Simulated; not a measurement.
# O10Al4, BLYP: a self-consistent calculation at fixed positions

Program: an electronic-structure code (development build), plane waves with its own PAW datasets. The cell is a known structure type with other elements put in, then strained and with its atoms displaced. It was generated, and needn't be a real material.

## Input

Lengths are in Å, energies in eV and positions fractional. Keys for the starting density, mixing and convergence are left out.

```yaml
crystal:
  lattice:
    - [2.603572, 0.003005, 4.053871]
    - [0.042064, 7.599324, -0.021041]
    - [-2.176283, -0.023194, 4.008261]
  atoms:
    - { symbol: O, position: [0.940902, 0.749916, 0.034081] }
    - { symbol: O, position: [0.062186, 0.25499, 0.972162] }
    - { symbol: Al, position: [0.665813, 0.950984, 0.637424] }
    - { symbol: Al, position: [0.340176, 0.054971, 0.299379] }
    - { symbol: Al, position: [0.34274, 0.444616, 0.288913] }
    - { symbol: Al, position: [0.651829, 0.554792, 0.630496] }
    - { symbol: O, position: [0.624003, 0.939573, 0.995965] }
    - { symbol: O, position: [0.613926, 0.556514, 0.007985] }
    - { symbol: O, position: [0.000727, 0.001905, 0.366408] }
    - { symbol: O, position: [0.002079, 0.505267, 0.358864] }
    - { symbol: O, position: [0.38551, 0.053952, 0.620219] }
    - { symbol: O, position: [0.386744, 0.4454, 0.618333] }
    - { symbol: O, position: [0.374284, 0.249592, 0.16953] }
    - { symbol: O, position: [0.643277, 0.754082, 0.529732] }
kpoints:
  mp_grid: { grid: [4, 3, 5], shift: [0.5, 0.5, 0.0] }
magnetization:
  spin_polarized: false
scf:
  occupations: { method: cold, width: 0.012 }
  lower_state_search: "off"
hamiltonian:
  pseudopotentials: { kind: paw }
  xc: blyp
basis:
  ecutwfc: 420
```

## Result

- Free energy: -7841.7863 eV per cell, -560.1276 eV per atom (its zero depends on the PAW datasets)
- Energy extrapolated to zero smearing: -7841.7863 eV per cell
- Valence electrons: 72
- k-points at the start of the run: 30
- Spin: not polarised

Electrons near each atom are the smooth valence density's integral over a sphere (radii in Å: O 0.95, Al 1.40). The spheres may overlap, only waves up to 11 Å⁻¹ are summed, and the values aren't ionic charges.

| Atom | Electrons |
|---|---|
| O 1 | 5.07 |
| O 2 | 5.08 |
| Al 3 | 7.61 |
| Al 4 | 7.15 |
| Al 5 | 7.35 |
| Al 6 | 7.18 |
| O 7 | 5.88 |
| O 8 | 5.87 |
| O 9 | 5.96 |
| O 10 | 5.91 |
| O 11 | 5.89 |
| O 12 | 5.90 |
| O 13 | 5.88 |
| O 14 | 5.83 |

Long-wave Fourier components of the smooth valence density, as its integral over the cell times exp(-iG·r), in electrons:

| h k l | d, Å | Re | Im |
|---|---|---|---|
| 0 1 0 | 7.599 | -0.02 | 0.30 |
| 1 0 0 | 4.222 | -5.30 | 0.42 |
| 1 0 1 | 4.029 | 1.04 | -4.95 |
| 0 0 1 | 3.997 | 1.04 | -5.19 |
| 0 2 0 | 3.799 | 9.16 | 0.24 |
| 1 1 0 | 3.702 | -16.5 | 0.87 |
| 1 -1 0 | 3.680 | 16.7 | -0.09 |
| 1 -1 1 | 3.568 | -2.83 | -1.33 |
| 0 1 -1 | 3.555 | 1.56 | -2.06 |
| 1 1 1 | 3.551 | 2.14 | 1.26 |
| 0 1 1 | 3.520 | -2.54 | -0.92 |
| 1 2 0 | 2.834 | -3.82 | -0.62 |
| 1 -2 0 | 2.814 | -3.12 | -0.01 |
| 1 -2 1 | 2.772 | -9.66 | -0.09 |

This state isn't known to be the ground state.
